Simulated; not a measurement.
# La6Ge6Br4, r2SCAN: a self-consistent calculation at fixed positions

Program: an electronic-structure code (development build), plane waves with its own PAW datasets. The cell is strained, with displaced atoms. It was generated, and needn't be a real material.

## Input

Lengths are in Å, energies in eV and positions fractional. Keys for the starting density, mixing and convergence are left out.

```yaml
crystal:
  lattice:
    - [0.007442, 4.249211, 0.012099]
    - [9.147782, -2.108588, -0.020412]
    - [1.507237, -0.027569, -10.715971]
  atoms:
    - { symbol: La, position: [0.66679, 0.362666, 0.853044] }
    - { symbol: La, position: [0.322407, 0.642981, 0.143258] }
    - { symbol: Ge, position: [0.092236, 0.180924, 0.724765] }
    - { symbol: Ge, position: [0.913138, 0.805824, 0.272633] }
    - { symbol: La, position: [0.465891, 0.928601, 0.836774] }
    - { symbol: La, position: [0.53822, 0.067465, 0.171679] }
    - { symbol: La, position: [0.413951, 0.767523, 0.50528] }
    - { symbol: La, position: [0.605641, 0.214875, 0.517827] }
    - { symbol: Ge, position: [0.996114, 0.956745, 0.607494] }
    - { symbol: Ge, position: [0.027945, 0.042147, 0.384052] }
    - { symbol: Br, position: [0.287649, 0.596928, 0.871908] }
    - { symbol: Br, position: [0.713466, 0.408334, 0.14243] }
    - { symbol: Ge, position: [0.082284, 0.137144, 0.955854] }
    - { symbol: Ge, position: [0.961682, 0.872607, 0.048233] }
    - { symbol: Br, position: [0.784495, 0.542485, 0.610483] }
    - { symbol: Br, position: [0.225971, 0.444739, 0.389511] }
kpoints:
  mp_grid: { grid: [4, 2, 2], shift: [0.0, 0.0, 0.0] }
magnetization:
  spin_polarized: false
scf:
  occupations: { method: fermi_dirac }
  lower_state_search: "off"
hamiltonian:
  pseudopotentials: { kind: paw }
  xc: r2scan
basis:
  ecutwfc: 500
```

## Result

- Free energy: -74598.9343 eV per cell, -4662.4334 eV per atom (its zero depends on the PAW datasets)
- Energy extrapolated to zero smearing: -74598.8511 eV per cell
- Valence electrons: 178
- k-points at the start of the run: 12
- Spin: not polarised

Electrons near each atom are the smooth valence density's integral over a sphere (radii in Å: La 1.40, Ge 1.40, Br 1.40). The spheres may overlap, only waves up to 11 Å⁻¹ are summed, and the values aren't ionic charges.

| Atom | Electrons |
|---|---|
| La 1 | 8.24 |
| La 2 | 8.25 |
| Ge 3 | 13.18 |
| Ge 4 | 13.15 |
| La 5 | 8.24 |
| La 6 | 8.25 |
| La 7 | 8.17 |
| La 8 | 8.23 |
| Ge 9 | 13.19 |
| Ge 10 | 13.13 |
| Br 11 | 6.22 |
| Br 12 | 6.19 |
| Ge 13 | 13.21 |
| Ge 14 | 13.27 |
| Br 15 | 6.22 |
| Br 16 | 6.18 |

Long-wave Fourier components of the smooth valence density, as the integral over the cell of the density times exp(-iG·r), in electrons:

| h k l | d, Å | Re | Im |
|---|---|---|---|
| 0 0 1 | 10.713 | 1.99 | -0.01 |
| 0 1 0 | 9.060 | 39.8 | 0.23 |
| 0 1 1 | 7.455 | 19.2 | 0.46 |
| 0 1 -1 | 6.482 | -25.6 | 0.25 |
| 0 0 2 | 5.357 | 5.18 | -2.46 |
| 0 1 2 | 4.925 | 17.4 | -0.67 |
| 0 2 0 | 4.530 | 6.28 | -1.64 |
| 0 2 1 | 4.401 | 2.77 | 0.44 |
| 0 1 -2 | 4.351 | -4.80 | 1.22 |
| 1 0 0 | 4.141 | 34.2 | -4.40 |
| 1 -1 0 | 4.133 | 33.8 | -4.11 |
| 0 2 -1 | 3.976 | -11.2 | 1.08 |
| 1 -1 -1 | 3.906 | 3.45 | -0.86 |
| 1 0 1 | 3.897 | 5.23 | -4.14 |

This state isn't known to be the ground state.
